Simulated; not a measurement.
# Ge4Ca2Co4, r2SCAN: a self-consistent calculation at fixed positions

Program: an electronic-structure code (development build), plane waves with its own PAW datasets. The cell is a known structure type with other elements put in, at an estimated volume. It was generated, and needn't be a real material.

## Input

Lengths are in Å, energies in eV and positions fractional. Keys for the starting density, mixing and convergence are left out.

```yaml
crystal:
  lattice:
    - [4.138302, 0.0, 0.0]
    - [0.0, 4.138302, 0.0]
    - [0.0, 0.0, 10.211929]
  atoms:
    - { symbol: Ge, position: [0.25, 0.25, 0.368] }
    - { symbol: Ge, position: [0.75, 0.75, 0.632] }
    - { symbol: Ca, position: [0.25, 0.25, 0.749] }
    - { symbol: Ca, position: [0.75, 0.75, 0.251] }
    - { symbol: Co, position: [0.25, 0.25, 0.108] }
    - { symbol: Co, position: [0.75, 0.75, 0.892] }
    - { symbol: Ge, position: [0.75, 0.25, 0.0] }
    - { symbol: Ge, position: [0.25, 0.75, 0.0] }
    - { symbol: Co, position: [0.75, 0.25, 0.5] }
    - { symbol: Co, position: [0.25, 0.75, 0.5] }
kpoints:
  mp_grid: { grid: [4, 4, 2], shift: [0.5, 0.5, 0.5] }
magnetization:
  spin_polarized: false
scf:
  occupations: { method: fermi_dirac }
  lower_state_search: "off"
hamiltonian:
  pseudopotentials: { kind: paw }
  xc: r2scan
basis:
  ecutwfc: 500
```

## Result

- Free energy: -41383.3777 eV per cell, -4138.3378 eV per atom (its zero depends on the PAW datasets)
- Energy extrapolated to zero smearing: -41383.2424 eV per cell
- Valence electrons: 144
- k-points at the start of the run: 3
- Spin: not polarised

Electrons near each atom are the smooth valence density's integral over a sphere (radii in Å: Ge 1.40, Ca 1.40, Co 1.39). The spheres may overlap, only waves up to 11 Å⁻¹ are summed, and the values aren't ionic charges.

| Atom | Electrons |
|---|---|
| Ge 1 | 13.08 |
| Ge 2 | 13.08 |
| Ca 3 | 8.49 |
| Ca 4 | 8.49 |
| Co 5 | 16.87 |
| Co 6 | 16.87 |
| Ge 7 | 13.27 |
| Ge 8 | 13.27 |
| Co 9 | 16.61 |
| Co 10 | 16.61 |

Long-wave Fourier components of the smooth valence density, as the integral over the cell of the density times exp(-iG·r), in electrons:

| h k l | d, Å | Re | Im |
|---|---|---|---|
| 0 0 1 | 10.212 | 1.29 | 0.00 |
| 0 0 2 | 5.106 | 43.3 | 0.00 |
| 0 1 1 | 3.835 | -20.5 | 0.00 |
| 0 1 -1 | 3.835 | 20.5 | 0.00 |
| 1 0 1 | 3.835 | -20.5 | 0.00 |
| 1 0 -1 | 3.835 | 20.5 | 0.00 |
| 0 0 3 | 3.404 | -1.45 | 0.00 |
| 0 1 2 | 3.215 | -5.73 | 0.00 |
| 0 1 -2 | 3.215 | 5.73 | 0.00 |
| 1 0 2 | 3.215 | -5.73 | 0.00 |
| 1 0 -2 | 3.215 | 5.73 | 0.00 |
| 1 1 0 | 2.926 | -10.9 | 0.00 |
| 1 -1 0 | 2.926 | 10.9 | 0.00 |
| 1 1 1 | 2.813 | -12.1 | 0.00 |

This state isn't known to be the ground state. Spin polarisation was switched off, and a magnetic state may lie much lower.
